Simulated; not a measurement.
# Ca2As6Zn2GaCuS4, r2SCAN: a self-consistent calculation at fixed positions

Program: an electronic-structure code (development build), plane waves with its own PAW datasets. The cell is a stack of two films. It was generated, and needn't be a real material.

## Input

Lengths are in Å, energies in eV and positions fractional. Keys for the starting density, mixing and convergence are left out.

```yaml
crystal:
  lattice:
    - [6.216575, 0.031573, 0.069014]
    - [2.144992, 5.29286, 0.05146]
    - [0.123978, 0.059357, 11.02249]
  atoms:
    - { symbol: Ca, position: [0.010415, 0.981161, 0.03685] }
    - { symbol: Ca, position: [0.319256, 0.27768, 0.243905] }
    - { symbol: As, position: [0.966357, 0.685429, 0.404286] }
    - { symbol: As, position: [0.562846, 0.686821, 0.400704] }
    - { symbol: As, position: [0.606869, 0.288748, 0.463993] }
    - { symbol: As, position: [0.911777, 0.09138, 0.331238] }
    - { symbol: As, position: [0.838235, 0.543131, 0.093891] }
    - { symbol: As, position: [0.466828, 0.747852, 0.194516] }
    - { symbol: Zn, position: [0.891333, 0.935095, 0.710592] }
    - { symbol: Zn, position: [0.084037, 0.348647, 0.929054] }
    - { symbol: Ga, position: [0.290625, 0.236698, 0.605449] }
    - { symbol: Cu, position: [0.486804, 0.641071, 0.819306] }
    - { symbol: S, position: [0.806483, 0.738925, 0.878118] }
    - { symbol: S, position: [0.985218, 0.639773, 0.557261] }
    - { symbol: S, position: [0.587321, 0.34329, 0.656544] }
    - { symbol: S, position: [0.18777, 0.04026, 0.768073] }
kpoints:
  mp_grid: { grid: [3, 4, 2], shift: [0.0, 0.0, 0.0] }
magnetization:
  spin_polarized: false
scf:
  occupations: { method: fermi_dirac }
  lower_state_search: "off"
hamiltonian:
  pseudopotentials: { kind: paw }
  xc: r2scan
basis:
  ecutwfc: 500
```

## Result

- Free energy: -53525.5920 eV per cell, -3345.3495 eV per atom (its zero depends on the PAW datasets)
- Energy extrapolated to zero smearing: -53525.4936 eV per cell
- Valence electrons: 190
- k-points at the start of the run: 14
- Spin: not polarised

Electrons near each atom are the smooth valence density's integral over a sphere (radii in Å: Ca 1.40, As 1.40, Zn 1.40, Ga 1.40, Cu 1.40, S 1.32). The spheres may overlap, only waves up to 11 Å⁻¹ are summed, and the values aren't ionic charges.

| Atom | Electrons |
|---|---|
| Ca 1 | 8.44 |
| Ca 2 | 8.38 |
| As 3 | 15.22 |
| As 4 | 14.28 |
| As 5 | 14.60 |
| As 6 | 14.21 |
| As 7 | 14.15 |
| As 8 | 14.23 |
| Zn 9 | 11.51 |
| Zn 10 | 11.47 |
| Ga 11 | 12.22 |
| Cu 12 | 18.35 |
| S 13 | 5.46 |
| S 14 | 6.58 |
| S 15 | 5.61 |
| S 16 | 5.47 |

Long-wave Fourier components of the smooth valence density, as its integral over the cell times exp(-iG·r), in electrons:

| h k l | d, Å | Re | Im |
|---|---|---|---|
| 0 0 1 | 11.020 | -16.5 | -8.77 |
| 1 0 0 | 5.749 | 1.67 | 15.3 |
| 0 0 2 | 5.510 | -5.88 | 20.6 |
| 0 1 0 | 5.282 | -16.4 | 14.8 |
| 1 0 1 | 5.132 | 24.3 | -9.67 |
| 1 0 -1 | 5.062 | 1.40 | -4.87 |
| 1 1 0 | 4.935 | 3.57 | -14.9 |
| 0 1 1 | 4.782 | -0.42 | 13.5 |
| 0 1 -1 | 4.744 | -11.4 | 9.46 |
| 1 1 1 | 4.545 | -15.8 | -29.5 |
| 1 1 -1 | 4.464 | 0.26 | -33.8 |
| 1 0 2 | 4.012 | 7.70 | 9.03 |
| 1 0 -2 | 3.945 | 29.1 | 10.9 |
| 0 1 2 | 3.833 | -31.8 | -21.3 |

This state isn't known to be the ground state.
